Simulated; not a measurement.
# LiAu, PBE: a self-consistent calculation at fixed positions

Program: an electronic-structure code (development build), plane waves with its own PAW datasets. The cell is a known structure type with other elements put in, then strained and with its atoms displaced. It was generated, and needn't be a real material.

## Input

Lengths are in Å, energies in eV and positions fractional. Keys for the starting density, mixing and convergence are left out.

```yaml
crystal:
  lattice:
    - [3.142506, 0.00433, -0.001665]
    - [0.00433, 3.141865, 0.004622]
    - [-0.001665, 0.004622, 3.150859]
  atoms:
    - { symbol: Li, position: [0.972678, 0.969547, 0.018693] }
    - { symbol: Au, position: [0.51078, 0.48469, 0.601058] }
kpoints:
  mp_grid: { grid: [6, 6, 6], shift: [0.5, 0.5, 0.5] }
magnetization:
  spin_polarized: false
scf:
  occupations: { method: fermi_dirac }
  lower_state_search: "off"
hamiltonian:
  pseudopotentials: { kind: paw }
  xc: pbe
basis:
  ecutwfc: 420
```

## Result

- Free energy: -13355.0255 eV per cell, -6677.5127 eV per atom (its zero depends on the PAW datasets)
- Energy extrapolated to zero smearing: -13355.0178 eV per cell
- Valence electrons: 22
- k-points at the start of the run: 108
- Spin: not polarised

Electrons near each atom are the smooth valence density's integral over a sphere (radii in Å: Li 1.40, Au 1.40). The spheres may overlap, only waves up to 11 Å⁻¹ are summed, and the values aren't ionic charges.

| Atom | Electrons |
|---|---|
| Li 1 | 3.05 |
| Au 2 | 17.81 |

Long-wave Fourier components of the smooth valence density, as its integral over the cell times exp(-iG·r), in electrons:

| h k l | d, Å | Re | Im |
|---|---|---|---|
| 0 0 1 | 3.151 | -7.91 | 7.06 |
| 1 0 0 | 3.143 | -10.3 | 1.17 |
| 0 1 0 | 3.142 | -10.3 | -0.80 |
| 0 1 1 | 2.228 | 8.71 | -4.15 |
| 1 0 -1 | 2.226 | 8.53 | 4.92 |
| 1 1 0 | 2.225 | 9.77 | 0.79 |
| 1 0 1 | 2.224 | 7.89 | -5.28 |
| 0 1 -1 | 2.221 | 7.67 | 6.01 |
| 1 -1 0 | 2.219 | 9.73 | -1.38 |
| 1 1 1 | 1.819 | -3.49 | 3.71 |
| 1 -1 -1 | 1.817 | -3.85 | -2.54 |
| 1 1 -1 | 1.816 | -3.40 | -2.98 |
| 1 -1 1 | 1.812 | -2.70 | 4.01 |
| 0 0 2 | 1.575 | 2.51 | -4.41 |

This state isn't known to be the ground state.
